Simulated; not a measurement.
# Ba2Ti2O6, r2SCAN: a self-consistent calculation at fixed positions

Program: an electronic-structure code (development build), plane waves with its own PAW datasets. The cell matches entry 5910149 of the Crystallography Open Database, at 0.999 times its volume per atom.

## Input

Lengths are in Å, energies in eV and positions fractional. Keys for the starting density, mixing and convergence are left out.

```yaml
crystal:
  lattice:
    - [3.96872292, 3.96872292, 0.0]
    - [3.96872292, -3.96872292, 0.0]
    - [0.0, 0.0, 3.96872292]
  atoms:
    - { symbol: Ba, position: [0.0, 0.0, 0.0] }
    - { symbol: Ba, position: [0.5, 0.5, 0.0] }
    - { symbol: Ti, position: [0.0, 0.5, 0.5] }
    - { symbol: Ti, position: [0.5, 0.0, 0.5] }
    - { symbol: O, position: [0.0, 0.5, 0.0] }
    - { symbol: O, position: [0.5, 0.0, 0.0] }
    - { symbol: O, position: [0.25, 0.75, 0.5] }
    - { symbol: O, position: [0.75, 0.25, 0.5] }
    - { symbol: O, position: [0.25, 0.25, 0.5] }
    - { symbol: O, position: [0.75, 0.75, 0.5] }
kpoints:
  mp_grid: { grid: [3, 3, 5], shift: [0.0, 0.0, 0.5] }
magnetization:
  spin_polarized: true
scf:
  occupations: { method: fermi_dirac }
hamiltonian:
  pseudopotentials: { kind: paw }
  xc: r2scan
basis:
  ecutwfc: 500
```

## Result

- Free energy: -20367.5563 eV per cell, -2036.7556 eV per atom (its zero depends on the PAW datasets)
- Energy extrapolated to zero smearing: -20367.5563 eV per cell
- Valence electrons: 80
- k-points at the start of the run: 9
- Spin: collinear, with every site's spin moment under 0.01 μB

Electrons near each atom are the smooth valence density's integral over a sphere (radii in Å: Ba 1.40, Ti 1.40, O 0.95). The spheres may overlap, only waves up to 11 Å⁻¹ are summed, and the values aren't ionic charges.

| Atom | Electrons |
|---|---|
| Ba 1 | 7.46 |
| Ba 2 | 7.46 |
| Ti 3 | 11.76 |
| Ti 4 | 11.76 |
| O 5 | 5.76 |
| O 6 | 5.76 |
| O 7 | 5.76 |
| O 8 | 5.76 |
| O 9 | 5.76 |
| O 10 | 5.76 |

Long-wave Fourier components of the smooth valence density, as its integral over the cell times exp(-iG·r), in electrons:

| h k l | d, Å | Re | Im |
|---|---|---|---|
| 0 0 1 | 3.969 | -17.0 | 0.00 |
| 1 1 0 | 3.969 | -17.0 | 0.00 |
| 1 -1 0 | 3.969 | -17.0 | 0.00 |
| 0 2 0 | 2.806 | 10.8 | 0.00 |
| 1 1 1 | 2.806 | 10.8 | 0.00 |
| 1 1 -1 | 2.806 | 10.8 | 0.00 |
| 1 -1 1 | 2.806 | 10.8 | 0.00 |
| 1 -1 -1 | 2.806 | 10.8 | 0.00 |
| 2 0 0 | 2.806 | 10.8 | 0.00 |
| 0 2 1 | 2.291 | 14.1 | 0.00 |
| 0 2 -1 | 2.291 | 14.1 | 0.00 |
| 2 0 1 | 2.291 | 14.1 | 0.00 |
| 2 0 -1 | 2.291 | 14.1 | 0.00 |
| 0 0 2 | 1.984 | 29.3 | 0.00 |

This state isn't known to be the ground state.
